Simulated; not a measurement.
# Mg7F16, LDA: a self-consistent calculation at fixed positions

Program: an electronic-structure code (development build), plane waves with its own PAW datasets. The cell is a crystal's, with a point defect. It was generated, and needn't be a real material.

## Input

Lengths are in Å, energies in eV and positions fractional. Keys for the starting density, mixing and convergence are left out.

```yaml
crystal:
  lattice:
    - [4.60445755, 4.60445755, 0.0]
    - [-4.60445755, 4.60445755, 0.0]
    - [0.0, 0.0, 6.07788397]
  atoms:
    - { symbol: Mg, position: [0.0, 0.0, 0.5] }
    - { symbol: Mg, position: [0.5, 0.5, 0.0] }
    - { symbol: Mg, position: [0.5, 0.5, 0.5] }
    - { symbol: Mg, position: [0.5, 0.0, 0.25] }
    - { symbol: Mg, position: [0.5, 0.0, 0.75] }
    - { symbol: Mg, position: [0.0, 0.5, 0.25] }
    - { symbol: Mg, position: [0.0, 0.5, 0.75] }
    - { symbol: F, position: [0.304, 0.0, 0.0], spin: 0.3333 }
    - { symbol: F, position: [0.304, 0.0, 0.5] }
    - { symbol: F, position: [0.804, 0.5, 0.0] }
    - { symbol: F, position: [0.804, 0.5, 0.5] }
    - { symbol: F, position: [0.696, 0.0, 0.0], spin: 0.3333 }
    - { symbol: F, position: [0.696, 0.0, 0.5] }
    - { symbol: F, position: [0.196, 0.5, 0.0] }
    - { symbol: F, position: [0.196, 0.5, 0.5] }
    - { symbol: F, position: [0.5, 0.696, 0.25] }
    - { symbol: F, position: [0.5, 0.696, 0.75] }
    - { symbol: F, position: [0.0, 0.196, 0.25], spin: 0.3333 }
    - { symbol: F, position: [0.0, 0.196, 0.75], spin: 0.3333 }
    - { symbol: F, position: [0.5, 0.304, 0.25] }
    - { symbol: F, position: [0.5, 0.304, 0.75] }
    - { symbol: F, position: [0.0, 0.804, 0.25], spin: 0.3333 }
    - { symbol: F, position: [0.0, 0.804, 0.75], spin: 0.3333 }
kpoints:
  mp_grid: { grid: [3, 3, 3], shift: [0.5, 0.5, 0.0] }
magnetization:
  spin_polarized: true
scf:
  occupations: { method: fermi_dirac, width: 0.0341 }
hamiltonian:
  pseudopotentials: { kind: paw }
  xc: lda
basis:
  ecutwfc: 420
```

## Result

- Free energy: -26039.0581 eV per cell, -1132.1330 eV per atom (its zero depends on the PAW datasets)
- Energy extrapolated to zero smearing: -26039.0284 eV per cell
- Valence electrons: 182
- k-points at the start of the run: 8
- Spin: collinear
- Total spin moment of the cell: about 1.9 μB

Electrons near each atom are the smooth valence density's integral over a sphere (radii in Å: Mg 1.40, F 0.96). The spheres may overlap, only waves up to 11 Å⁻¹ are summed, and the values aren't ionic charges. The spin moments are the program's own, from other spheres that don't overlap.

| Atom | Electrons | Spin moment, μB |
|---|---|---|
| Mg 1 | 9.95 | 0.00 |
| Mg 2 | 9.98 | 0.00 |
| Mg 3 | 9.98 | 0.00 |
| Mg 4 | 9.98 | 0.00 |
| Mg 5 | 9.98 | 0.00 |
| Mg 6 | 9.98 | 0.00 |
| Mg 7 | 9.98 | 0.00 |
| F 8 | 6.58 | 0.29 |
| F 9 | 6.74 | 0.03 |
| F 10 | 6.74 | 0.04 |
| F 11 | 6.74 | 0.04 |
| F 12 | 6.58 | 0.29 |
| F 13 | 6.74 | 0.03 |
| F 14 | 6.74 | 0.04 |
| F 15 | 6.74 | 0.04 |
| F 16 | 6.75 | 0.01 |
| F 17 | 6.75 | 0.01 |
| F 18 | 6.60 | 0.26 |
| F 19 | 6.60 | 0.26 |
| F 20 | 6.75 | 0.01 |
| F 21 | 6.75 | 0.01 |
| F 22 | 6.60 | 0.26 |
| F 23 | 6.60 | 0.26 |

Long-wave Fourier components of the smooth valence density, as its integral over the cell times exp(-iG·r), in electrons:

| h k l | d, Å | Re | Im |
|---|---|---|---|
| 0 1 0 | 6.512 | -8.91 | 0.00 |
| 1 0 0 | 6.512 | -8.88 | 0.00 |
| 0 0 1 | 6.078 | -8.74 | 0.00 |
| 1 1 0 | 4.604 | -8.17 | 0.00 |
| 1 -1 0 | 4.604 | -8.17 | 0.00 |
| 0 1 1 | 4.443 | -8.19 | 0.00 |
| 0 1 -1 | 4.443 | -8.19 | 0.00 |
| 1 0 1 | 4.443 | -8.03 | 0.00 |
| 1 0 -1 | 4.443 | -8.03 | 0.00 |
| 1 1 1 | 3.670 | -7.59 | 0.00 |
| 1 1 -1 | 3.670 | -7.59 | 0.00 |
| 1 -1 1 | 3.670 | -7.59 | 0.00 |
| 1 -1 -1 | 3.670 | -7.59 | 0.00 |
| 0 2 0 | 3.256 | 61.2 | 0.00 |

This state isn't known to be the ground state.
